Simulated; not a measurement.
# Cu2Sc2O4, r2SCAN: a self-consistent calculation at fixed positions

Program: an electronic-structure code (development build), plane waves with its own PAW datasets. The cell matches entry 4000164 of the Crystallography Open Database, at 1.050 times its volume per atom.

## Input

Lengths are in Å, energies in eV and positions fractional. Keys for the starting density, mixing and convergence are left out.

```yaml
crystal:
  lattice:
    - [3.27989842, 0.0, 0.0]
    - [-1.63994921, 2.84047841, 0.0]
    - [0.0, 0.0, 11.5982899]
  atoms:
    - { symbol: Cu, position: [0.3333, 0.6667, 0.25] }
    - { symbol: Cu, position: [0.6666, 0.3333, 0.75] }
    - { symbol: Sc, position: [0.0, 0.0, 0.0] }
    - { symbol: Sc, position: [0.0, 0.0, 0.5] }
    - { symbol: O, position: [0.3333, 0.6667, 0.08969] }
    - { symbol: O, position: [0.6666, 0.3333, 0.58969] }
    - { symbol: O, position: [0.3333, 0.6667, 0.41031] }
    - { symbol: O, position: [0.6667, 0.3334, 0.91031] }
kpoints:
  mp_grid: { grid: [6, 6, 2], shift: [0.0, 0.0, 0.5] }
magnetization:
  spin_polarized: true
scf:
  occupations: { method: fermi_dirac }
hamiltonian:
  pseudopotentials: { kind: paw }
  xc: r2scan
basis:
  ecutwfc: 500
```

## Result

- Free energy: -19828.1842 eV per cell, -2478.5230 eV per atom (its zero depends on the PAW datasets)
- Energy extrapolated to zero smearing: -19828.1842 eV per cell
- Valence electrons: 84
- k-points at the start of the run: 36
- Spin: collinear, with every site's spin moment under 0.01 μB

Electrons near each atom are the smooth valence density's integral over a sphere (radii in Å: Cu 1.40, Sc 1.40, O 0.95). The spheres may overlap, only waves up to 11 Å⁻¹ are summed, and the values aren't ionic charges.

| Atom | Electrons |
|---|---|
| Cu 1 | 18.84 |
| Cu 2 | 18.84 |
| Sc 3 | 9.74 |
| Sc 4 | 9.75 |
| O 5 | 5.77 |
| O 6 | 5.77 |
| O 7 | 5.77 |
| O 8 | 5.77 |

Long-wave Fourier components of the smooth valence density, as its integral over the cell times exp(-iG·r), in electrons:

| h k l | d, Å | Re | Im |
|---|---|---|---|
| 0 0 2 | 5.799 | -7.18 | 0.00 |
| 0 0 4 | 2.900 | 29.8 | 0.00 |
| 0 1 0 | 2.841 | -11.0 | 0.00 |
| 1 0 0 | 2.841 | -11.0 | -0.01 |
| 1 -1 0 | 2.841 | -11.0 | -0.01 |
| 0 1 1 | 2.759 | 32.1 | 0.00 |
| 0 1 -1 | 2.759 | -32.1 | 0.00 |
| 1 0 1 | 2.759 | -32.1 | -0.01 |
| 1 0 -1 | 2.759 | 32.1 | 0.01 |
| 1 -1 1 | 2.759 | 32.1 | 0.01 |
| 1 -1 -1 | 2.759 | -32.1 | -0.01 |
| 0 1 2 | 2.551 | 20.7 | 0.00 |
| 0 1 -2 | 2.551 | 20.7 | 0.00 |
| 1 0 2 | 2.551 | 20.8 | 0.01 |

This state isn't known to be the ground state.
